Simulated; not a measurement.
# NSH, LDA: a self-consistent calculation at fixed positions

Program: an electronic-structure code (development build), plane waves with its own PAW datasets. The system is an isolated atom, molecule or cluster in a periodic box.

## Input

Lengths are in Å, energies in eV and positions fractional. Keys for the starting density, mixing and convergence are left out.

```yaml
crystal:
  lattice:
    - [11.558364, 0.0, 0.0]
    - [0.0, 10.037164, 0.0]
    - [0.0, 0.0, 11.481859]
  atoms:
    - { symbol: "N", position: [0.494843951, 0.475010936, 0.562829492], spin: 1.0 }
    - { symbol: S, position: [0.5827864, 0.497884463, 0.437170508], spin: 1.0 }
    - { symbol: H, position: [0.4172136, 0.524989064, 0.546546774], spin: 0.0 }
kpoints:
  mp_grid: { grid: [1, 1, 1], shift: [0.0, 0.0, 0.0] }
magnetization:
  spin_polarized: true
scf:
  occupations: { method: gaussian, width: 0.0424 }
hamiltonian:
  pseudopotentials: { kind: paw }
  xc: lda
basis:
  ecutwfc: 420
```

## Result

- Free energy: -1255.5634 eV per cell, -418.5211 eV per atom (its zero depends on the PAW datasets)
- Energy extrapolated to zero smearing: -1255.5634 eV per cell
- Valence electrons: 12
- k-points at the start of the run: 1
- Spin: collinear, with every site's spin moment under 0.01 μB

Electrons near each atom are the smooth valence density's integral over a sphere (radii in Å: N 1.02, S 1.32, H 0.66). The spheres may overlap, only waves up to 11 Å⁻¹ are summed, and the values aren't ionic charges.

| Atom | Electrons |
|---|---|
| N 1 | 4.78 |
| S 2 | 5.18 |
| H 3 | 0.90 |

Long-wave Fourier components of the smooth valence density, as its integral over the cell times exp(-iG·r), in electrons:

| h k l | d, Å | Re | Im |
|---|---|---|---|
| 1 0 0 | 11.558 | -10.6 | 2.25 |
| 0 0 1 | 11.482 | -10.6 | 0.04 |
| 0 1 0 | 10.037 | -11.2 | -0.77 |
| 1 0 1 | 8.146 | 10.5 | -2.27 |
| 1 0 -1 | 8.146 | 8.23 | -1.61 |
| 1 1 0 | 7.579 | 10.0 | -1.34 |
| 1 -1 0 | 7.579 | 9.83 | -2.78 |
| 0 1 1 | 7.557 | 10.2 | 0.60 |
| 0 1 -1 | 7.557 | 9.60 | 0.77 |
| 1 1 1 | 6.325 | -10.2 | 1.47 |
| 1 1 -1 | 6.325 | -7.51 | 0.80 |
| 1 -1 1 | 6.325 | -9.44 | 2.77 |
| 1 -1 -1 | 6.325 | -7.91 | 2.06 |
| 2 0 0 | 5.779 | 7.37 | -3.12 |

This state isn't known to be the ground state.
